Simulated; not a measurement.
# Ba2O6NH3, PBE: a self-consistent calculation at fixed positions

Program: an electronic-structure code (development build), plane waves with its own PAW datasets. The cell is strained, with displaced atoms. It was generated, and needn't be a real material.

## Input

Lengths are in Å, energies in eV and positions fractional. Keys for the starting density, mixing and convergence are left out.

```yaml
crystal:
  lattice:
    - [3.508571, 6.103568, 0.016444]
    - [-3.549678, 6.127301, -0.004288]
    - [0.011415, 0.003864, 3.955711]
  atoms:
    - { symbol: Ba, position: [0.318681, 0.358002, 0.997074] }
    - { symbol: Ba, position: [0.663042, 0.651824, 0.00558] }
    - { symbol: O, position: [0.181944, 0.008949, 0.041626] }
    - { symbol: O, position: [0.99919, 0.837726, 0.023348] }
    - { symbol: O, position: [0.821844, 0.185586, 0.001469] }
    - { symbol: "N", position: [0.011283, 0.000671, 0.007221] }
    - { symbol: O, position: [0.434771, 0.558001, 0.520983] }
    - { symbol: O, position: [0.549549, 0.999421, 0.490171] }
    - { symbol: O, position: [0.992268, 0.464609, 0.516149] }
    - { symbol: H, position: [0.313516, 0.685034, 0.485999] }
    - { symbol: H, position: [0.683822, 0.00607, 0.465507] }
    - { symbol: H, position: [0.009603, 0.298749, 0.534918] }
kpoints:
  mp_grid: { grid: [3, 3, 5], shift: [0.5, 0.0, 0.0] }
magnetization:
  spin_polarized: false
scf:
  occupations: { method: fermi_dirac }
  lower_state_search: "off"
hamiltonian:
  pseudopotentials: { kind: paw }
  xc: pbe
basis:
  ecutwfc: 420
```

## Result

- Free energy: -15738.1538 eV per cell, -1311.5128 eV per atom (its zero depends on the PAW datasets)
- Energy extrapolated to zero smearing: -15738.1538 eV per cell
- Valence electrons: 64
- k-points at the start of the run: 23
- Spin: not polarised

Electrons near each atom are the smooth valence density's integral over a sphere (radii in Å: Ba 1.40, O 0.95, N 1.02, H 0.66). The spheres may overlap, only waves up to 11 Å⁻¹ are summed, and the values aren't ionic charges.

| Atom | Electrons |
|---|---|
| Ba 1 | 7.34 |
| Ba 2 | 7.34 |
| O 3 | 6.00 |
| O 4 | 6.09 |
| O 5 | 5.85 |
| N 6 | 6.78 |
| O 7 | 5.90 |
| O 8 | 5.77 |
| O 9 | 5.66 |
| H 10 | 1.30 |
| H 11 | 1.05 |
| H 12 | 0.75 |

Long-wave Fourier components of the smooth valence density, as its integral over the cell times exp(-iG·r), in electrons:

| h k l | d, Å | Re | Im |
|---|---|---|---|
| 0 1 0 | 6.131 | 1.12 | 0.25 |
| 1 1 0 | 6.115 | 3.46 | -0.70 |
| 1 0 0 | 6.095 | 2.77 | -0.96 |
| 0 0 1 | 3.956 | 11.3 | -1.50 |
| 1 2 0 | 3.541 | 6.91 | 1.84 |
| 1 -1 0 | 3.529 | 6.66 | 3.42 |
| 2 1 0 | 3.520 | 7.48 | -3.01 |
| 0 1 -1 | 3.330 | 10.6 | 2.07 |
| 1 0 1 | 3.327 | 11.6 | -0.98 |
| 1 1 1 | 3.324 | 12.4 | -1.77 |
| 1 1 -1 | 3.318 | 13.2 | -0.67 |
| 0 1 1 | 3.318 | 12.0 | -4.35 |
| 1 0 -1 | 3.309 | 12.6 | 0.85 |
| 0 2 0 | 3.066 | 12.3 | -0.87 |

This state isn't known to be the ground state.
